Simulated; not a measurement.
# Ni6MnO8, a composed functional: a self-consistent calculation at fixed positions

Program: an electronic-structure code (development build), plane waves with its own PAW datasets. The cell is a slab in vacuum. It was generated, and needn't be a real material.

## Input

Lengths are in Å, energies in eV and positions fractional. Keys for the starting density, mixing and convergence are left out.

```yaml
crystal:
  lattice:
    - [5.57699, 0.0, 0.0]
    - [0.018439, 8.255259, 0.0]
    - [0.0, 0.0, 18.71321679]
  atoms:
    - { symbol: Ni, position: [0.657593, 0.625864, 0.5333845] }
    - { symbol: Ni, position: [0.122184, 0.629412, 0.53396955] }
    - { symbol: Ni, position: [0.659353, 0.131825, 0.532147] }
    - { symbol: Ni, position: [0.146022, 0.129982, 0.53756729] }
    - { symbol: Ni, position: [0.378695, 0.386259, 0.45934216] }
    - { symbol: Ni, position: [0.377163, 0.883237, 0.45422442] }
    - { symbol: Mn, position: [0.887466, 0.9036, 0.45706297] }
    - { symbol: O, position: [0.386734, 0.129764, 0.46136614] }
    - { symbol: O, position: [0.403153, 0.635738, 0.46288052] }
    - { symbol: O, position: [0.114956, 0.876833, 0.52741367] }
    - { symbol: O, position: [0.634129, 0.373562, 0.5432131] }
    - { symbol: O, position: [0.158032, 0.376622, 0.54577558] }
    - { symbol: O, position: [0.660075, 0.887428, 0.53560029] }
    - { symbol: O, position: [0.893877, 0.108925, 0.45899065] }
    - { symbol: O, position: [0.888991, 0.639647, 0.45962465] }
kpoints:
  mp_grid: { grid: [3, 2, 1], shift: [0.5, 0.5, 0.0] }
magnetization:
  spin_polarized: false
scf:
  occupations: { method: fermi_dirac, width: 0.0798 }
  lower_state_search: "off"
hamiltonian:
  pseudopotentials: { kind: paw }
  xc: { exchange: r2scan, correlation: pbe }
efield:
  axis: 3
  dipole_correction: true
  amplitude: 0.078
basis:
  ecutwfc: 500
```

## Result

- Free energy: -43499.7492 eV per cell, -2899.9833 eV per atom (its zero depends on the PAW datasets)
- Energy extrapolated to zero smearing: -43499.5377 eV per cell
- Valence electrons: 171
- k-points at the start of the run: 3
- Spin: not polarised

Electrons near each atom are the smooth valence density's integral over a sphere (radii in Å: Ni 1.38, Mn 1.40, O 0.95). The spheres may overlap, only waves up to 11 Å⁻¹ are summed, and the values aren't ionic charges.

| Atom | Electrons |
|---|---|
| Ni 1 | 17.64 |
| Ni 2 | 17.59 |
| Ni 3 | 17.74 |
| Ni 4 | 17.53 |
| Ni 5 | 17.25 |
| Ni 6 | 17.49 |
| Mn 7 | 15.58 |
| O 8 | 5.62 |
| O 9 | 5.62 |
| O 10 | 5.68 |
| O 11 | 5.49 |
| O 12 | 5.49 |
| O 13 | 5.61 |
| O 14 | 5.71 |
| O 15 | 5.57 |

Long-wave Fourier components of the smooth valence density, as its integral over the cell times exp(-iG·r), in electrons:

| h k l | d, Å | Re | Im |
|---|---|---|---|
| 0 0 1 | 18.713 | -165 | 1.54 |
| 0 0 2 | 9.357 | 146 | -3.32 |
| 0 1 0 | 8.255 | 12.0 | 8.23 |
| 0 1 1 | 7.553 | -7.67 | -12.1 |
| 0 1 -1 | 7.553 | -15.2 | -3.80 |
| 0 0 3 | 6.238 | -119 | 5.49 |
| 0 1 2 | 6.190 | 2.97 | 14.9 |
| 0 1 -2 | 6.190 | 16.8 | -0.47 |
| 1 0 0 | 5.577 | -9.10 | -10.2 |
| 1 0 1 | 5.345 | 4.75 | 14.2 |
| 1 0 -1 | 5.345 | 12.7 | 5.11 |
| 0 1 3 | 4.977 | 1.40 | -16.2 |
| 0 1 -3 | 4.977 | -16.6 | 3.98 |
| 1 0 2 | 4.791 | -0.10 | -16.7 |

This state isn't known to be the ground state.
